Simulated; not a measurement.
# Ge2Cl6, r2SCAN: a self-consistent calculation at fixed positions

Program: an electronic-structure code (development build), plane waves with its own PAW datasets. The cell is a known structure type with other elements put in, then strained and with its atoms displaced. It was generated, and needn't be a real material.

## Input

Lengths are in Å, energies in eV and positions fractional. Keys for the starting density, mixing and convergence are left out.

```yaml
crystal:
  lattice:
    - [3.133188, 5.399158, -0.067114]
    - [3.036382, -5.343159, 0.082411]
    - [2.006851, 0.098306, -5.724662]
  atoms:
    - { symbol: Ge, position: [0.172031, 0.832198, 0.52409] }
    - { symbol: Ge, position: [0.837655, 0.192843, 0.514303] }
    - { symbol: Cl, position: [0.563864, 0.940858, 0.266542] }
    - { symbol: Cl, position: [0.060333, 0.432405, 0.744739] }
    - { symbol: Cl, position: [0.442658, 0.04164, 0.734776] }
    - { symbol: Cl, position: [0.929636, 0.571341, 0.256542] }
    - { symbol: Cl, position: [0.787213, 0.775097, 0.739119] }
    - { symbol: Cl, position: [0.2242, 0.231867, 0.251862] }
kpoints:
  mp_grid: { grid: [4, 4, 3], shift: [0.5, 0.5, 0.0] }
magnetization:
  spin_polarized: false
scf:
  occupations: { method: fermi_dirac }
  lower_state_search: "off"
hamiltonian:
  pseudopotentials: { kind: paw }
  xc: r2scan
basis:
  ecutwfc: 500
```

## Result

- Free energy: -15112.2116 eV per cell, -1889.0265 eV per atom (its zero depends on the PAW datasets)
- Energy extrapolated to zero smearing: -15112.1143 eV per cell
- Valence electrons: 70
- k-points at the start of the run: 24
- Spin: not polarised

Electrons near each atom are the smooth valence density's integral over a sphere (radii in Å: Ge 1.40, Cl 1.28). The spheres may overlap, only waves up to 11 Å⁻¹ are summed, and the values aren't ionic charges.

| Atom | Electrons |
|---|---|
| Ge 1 | 12.98 |
| Ge 2 | 13.00 |
| Cl 3 | 6.23 |
| Cl 4 | 6.28 |
| Cl 5 | 6.33 |
| Cl 6 | 6.22 |
| Cl 7 | 6.23 |
| Cl 8 | 6.18 |

Long-wave Fourier components of the smooth valence density, as its integral over the cell times exp(-iG·r), in electrons:

| h k l | d, Å | Re | Im |
|---|---|---|---|
| 0 0 1 | 5.728 | -26.2 | 2.70 |
| 1 -1 0 | 5.369 | -18.4 | -0.48 |
| 1 0 0 | 5.139 | 13.7 | 0.12 |
| 0 1 0 | 5.105 | 11.9 | -0.11 |
| 1 0 1 | 4.575 | -12.3 | 1.69 |
| 0 1 1 | 4.468 | -13.4 | 1.96 |
| 1 -1 1 | 3.973 | 13.1 | -1.71 |
| 1 -1 -1 | 3.864 | 12.6 | 2.66 |
| 0 1 -1 | 3.378 | -6.42 | -0.92 |
| 1 0 -1 | 3.353 | -8.36 | -1.56 |
| 2 -1 0 | 3.061 | -16.1 | -0.93 |
| 1 -2 0 | 3.039 | -19.9 | -1.76 |
| 1 1 1 | 3.030 | -19.1 | 4.43 |
| 2 -1 1 | 2.951 | -0.54 | -1.60 |

This state isn't known to be the ground state.
